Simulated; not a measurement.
# Cl8Pa2, BLYP: a self-consistent calculation at fixed positions

Program: an electronic-structure code (development build), plane waves with its own PAW datasets. The cell is a known structure type with other elements put in, at an estimated volume. It was generated, and needn't be a real material.

## Input

Lengths are in Å, energies in eV and positions fractional. Keys for the starting density, mixing and convergence are left out.

```yaml
crystal:
  lattice:
    - [-4.185251, 4.185251, 3.77403]
    - [4.185251, -4.185251, 3.77403]
    - [4.185251, 4.185251, -3.77403]
  atoms:
    - { symbol: Cl, position: [0.361, 0.804, 0.557] }
    - { symbol: Cl, position: [0.804, 0.747, 0.443] }
    - { symbol: Cl, position: [0.747, 0.804, 0.943] }
    - { symbol: Cl, position: [0.804, 0.361, 0.057] }
    - { symbol: Cl, position: [0.639, 0.196, 0.443] }
    - { symbol: Cl, position: [0.196, 0.639, 0.943] }
    - { symbol: Cl, position: [0.253, 0.196, 0.057] }
    - { symbol: Cl, position: [0.196, 0.253, 0.557] }
    - { symbol: Pa, position: [0.125, 0.875, 0.25] }
    - { symbol: Pa, position: [0.875, 0.125, 0.75] }
kpoints:
  mp_grid: { grid: [3, 3, 3], shift: [0.5, 0.5, 0.5] }
magnetization:
  spin_polarized: false
scf:
  occupations: { method: fermi_dirac }
  lower_state_search: "off"
hamiltonian:
  pseudopotentials: { kind: paw }
  xc: blyp
basis:
  ecutwfc: 420
```

## Result

- Free energy: -36055.6614 eV per cell, -3605.5661 eV per atom (its zero depends on the PAW datasets)
- Energy extrapolated to zero smearing: -36055.3773 eV per cell
- Valence electrons: 82
- k-points at the start of the run: 6
- Spin: not polarised

Electrons near each atom are the smooth valence density's integral over a sphere (radii in Å: Cl 1.28, Pa 1.40). The spheres may overlap, only waves up to 11 Å⁻¹ are summed, and the values aren't ionic charges.

| Atom | Electrons |
|---|---|
| Cl 1 | 6.28 |
| Cl 2 | 6.28 |
| Cl 3 | 6.28 |
| Cl 4 | 6.28 |
| Cl 5 | 6.28 |
| Cl 6 | 6.28 |
| Cl 7 | 6.28 |
| Cl 8 | 6.28 |
| Pa 9 | 9.67 |
| Pa 10 | 9.67 |

Long-wave Fourier components of the smooth valence density, as its integral over the cell times exp(-iG·r), in electrons:

| h k l | d, Å | Re | Im |
|---|---|---|---|
| 0 1 0 | 5.606 | 13.0 | 0.00 |
| 0 1 -1 | 5.606 | -13.0 | 0.00 |
| 1 0 0 | 5.606 | 13.0 | 0.00 |
| 1 0 -1 | 5.606 | 13.0 | 0.00 |
| 1 -1 1 | 4.185 | -19.2 | 0.00 |
| 1 -1 -1 | 4.185 | 19.2 | 0.00 |
| 0 1 1 | 3.354 | -1.49 | 0.00 |
| 0 1 -2 | 3.354 | 1.49 | 0.00 |
| 1 0 1 | 3.354 | 1.49 | 0.00 |
| 1 0 -2 | 3.354 | 1.49 | 0.00 |
| 1 -2 0 | 3.354 | 1.49 | 0.00 |
| 1 -2 1 | 3.354 | 1.49 | 0.00 |
| 2 -1 0 | 3.354 | 1.49 | 0.00 |
| 2 -1 -1 | 3.354 | -1.49 | 0.00 |

This state isn't known to be the ground state.
